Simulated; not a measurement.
# Li2HfTeO6, PBE0: a self-consistent calculation at fixed positions

Program: an electronic-structure code (development build), plane waves with its own PAW datasets. The cell is a known structure type with other elements put in, at an estimated volume. It was generated, and needn't be a real material.

## Input

Lengths are in Å, energies in eV and positions fractional. Keys for the starting density, mixing and convergence are left out.

```yaml
crystal:
  lattice:
    - [5.205005, 0.0, 0.0]
    - [-2.602503, 4.507673, 0.0]
    - [-2.602503, 1.502558, 4.645125]
  atoms:
    - { symbol: Li, position: [0.29, 0.71, 0.87] }
    - { symbol: Li, position: [0.76, 0.24, 0.28] }
    - { symbol: Hf, position: [0.993, 0.007, 0.979] }
    - { symbol: Te, position: [0.5, 0.5, 0.5] }
    - { symbol: O, position: [0.126, 0.278, 0.231] }
    - { symbol: O, position: [0.722, 0.617, 0.231] }
    - { symbol: O, position: [0.383, 0.874, 0.231] }
    - { symbol: O, position: [0.228, 0.386, 0.728] }
    - { symbol: O, position: [0.614, 0.114, 0.728] }
    - { symbol: O, position: [0.886, 0.772, 0.728] }
kpoints:
  mp_grid: { grid: [3, 3, 2], shift: [0, 0, 0] }
magnetization:
  spin_polarized: false
scf:
  occupations: { method: cold, width: 0.0583 }
hamiltonian:
  pseudopotentials: { kind: paw }
  xc: pbe0
basis:
  ecutwfc: 420
```

## Result

The hybrid ran on the mesh above. Its free energy and density were then corrected to a 4×4×4 mesh, by adding the change that a PBE run showed between the two meshes.

- Free energy: -26521.8155 eV per cell, -2652.1815 eV per atom (its zero depends on the PAW datasets)
- Valence electrons: 84
- k-points at the start of the run: 10
- Spin: not polarised

Electrons near each atom are the smooth valence density's integral over a sphere (radii in Å: Li 1.40, Hf 1.40, Te 1.40, O 0.95). The spheres may overlap, only waves up to 11 Å⁻¹ are summed, and the values aren't ionic charges.

| Atom | Electrons |
|---|---|
| Li 1 | 3.38 |
| Li 2 | 3.42 |
| Hf 3 | 24.58 |
| Te 4 | 14.59 |
| O 5 | 5.79 |
| O 6 | 5.79 |
| O 7 | 5.79 |
| O 8 | 5.79 |
| O 9 | 5.79 |
| O 10 | 5.79 |

Long-wave Fourier components of the smooth valence density, as its integral over the cell times exp(-iG·r), in electrons:

| h k l | d, Å | Re | Im |
|---|---|---|---|
| 0 0 1 | 4.645 | 9.90 | 2.08 |
| 1 0 0 | 4.289 | 8.32 | 0.54 |
| 1 -1 -1 | 4.289 | 8.32 | -0.54 |
| 0 1 0 | 4.289 | 8.32 | -0.53 |
| 0 1 1 | 3.785 | 29.7 | 5.26 |
| 1 0 -1 | 3.785 | 29.7 | -5.26 |
| 1 -1 0 | 3.785 | 29.7 | 5.26 |
| 1 0 1 | 2.756 | 23.9 | 2.01 |
| 1 -1 -2 | 2.756 | 23.9 | -2.00 |
| 0 1 -1 | 2.756 | 23.9 | -2.01 |
| 2 -1 -1 | 2.603 | 15.6 | -0.30 |
| 1 1 0 | 2.603 | 15.6 | 0.30 |
| 1 -2 -1 | 2.603 | 15.6 | 0.30 |
| 0 1 2 | 2.370 | 6.09 | 4.05 |

This state isn't known to be the ground state.
